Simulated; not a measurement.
# Cu2Yb2P2, a composed functional: a self-consistent calculation at fixed positions

Program: an electronic-structure code (development build), plane waves with its own PAW datasets. The cell is a known structure type with other elements put in, then strained and with its atoms displaced. It was generated, and needn't be a real material.

## Input

Lengths are in Å, energies in eV and positions fractional. Keys for the starting density, mixing and convergence are left out.

```yaml
crystal:
  lattice:
    - [2.129419, 3.675982, -0.016358]
    - [-2.142277, 3.683405, 0.013921]
    - [-0.050583, -0.002351, 7.189624]
  atoms:
    - { symbol: Cu, position: [0.340388, 0.326342, 0.728764], spin: 1.0 }
    - { symbol: Cu, position: [0.75718, 0.667948, 0.174194], spin: 1.0 }
    - { symbol: Yb, position: [0.94429, 0.034818, 0.992499], spin: 1.0 }
    - { symbol: Yb, position: [0.974798, 0.005648, 0.501051], spin: 1.0 }
    - { symbol: P, position: [0.326894, 0.348094, 0.27304] }
    - { symbol: P, position: [0.702913, 0.649302, 0.801478] }
kpoints:
  mp_grid: { grid: [3, 3, 2], shift: [0, 0, 0] }
magnetization:
  spin_polarized: true
scf:
  occupations: { method: fermi_dirac }
hamiltonian:
  pseudopotentials: { kind: paw }
  xc:
    exchange: hjs_pbesol
    correlation: pbesol
    exx: { coeff: 0.305, omega: 0.233 }
basis:
  ecutwfc: 420
```

## Result

The hybrid ran on the mesh above. Its free energy and density were then corrected to a 5×5×3 mesh, by adding the change that a PBEsol run showed between the two meshes.

- Free energy: -42122.8669 eV per cell, -7020.4778 eV per atom (its zero depends on the PAW datasets)
- Valence electrons: 96
- k-points at the start of the run: 10
- Spin: collinear, with every site's spin moment under 0.01 μB

Electrons near each atom are the smooth valence density's integral over a sphere (radii in Å: Cu 1.40, Yb 1.40, P 1.39). The spheres may overlap, only waves up to 11 Å⁻¹ are summed, and the values aren't ionic charges.

| Atom | Electrons |
|---|---|
| Cu 1 | 18.60 |
| Cu 2 | 18.78 |
| Yb 3 | 22.33 |
| Yb 4 | 22.12 |
| P 5 | 4.58 |
| P 6 | 4.66 |

Long-wave Fourier components of the smooth valence density, as its integral over the cell times exp(-iG·r), in electrons:

| h k l | d, Å | Re | Im |
|---|---|---|---|
| 0 0 1 | 7.189 | 6.61 | 2.82 |
| 0 1 0 | 3.700 | 18.1 | -5.00 |
| 1 0 0 | 3.689 | 25.7 | 11.9 |
| 1 1 0 | 3.680 | 11.7 | 11.5 |
| 0 0 2 | 3.595 | 7.65 | -13.2 |
| 0 1 1 | 3.306 | 18.7 | 6.23 |
| 1 0 -1 | 3.299 | -21.4 | 20.4 |
| 1 1 -1 | 3.276 | 10.2 | -10.8 |
| 1 1 1 | 3.275 | -21.2 | -0.42 |
| 0 1 -1 | 3.274 | -25.0 | 4.88 |
| 1 0 1 | 3.265 | 22.5 | 5.45 |
| 0 1 2 | 2.594 | 47.4 | 8.80 |
| 1 0 -2 | 2.591 | 29.3 | 8.67 |
| 1 1 -2 | 2.572 | 46.0 | -16.5 |

This state isn't known to be the ground state.
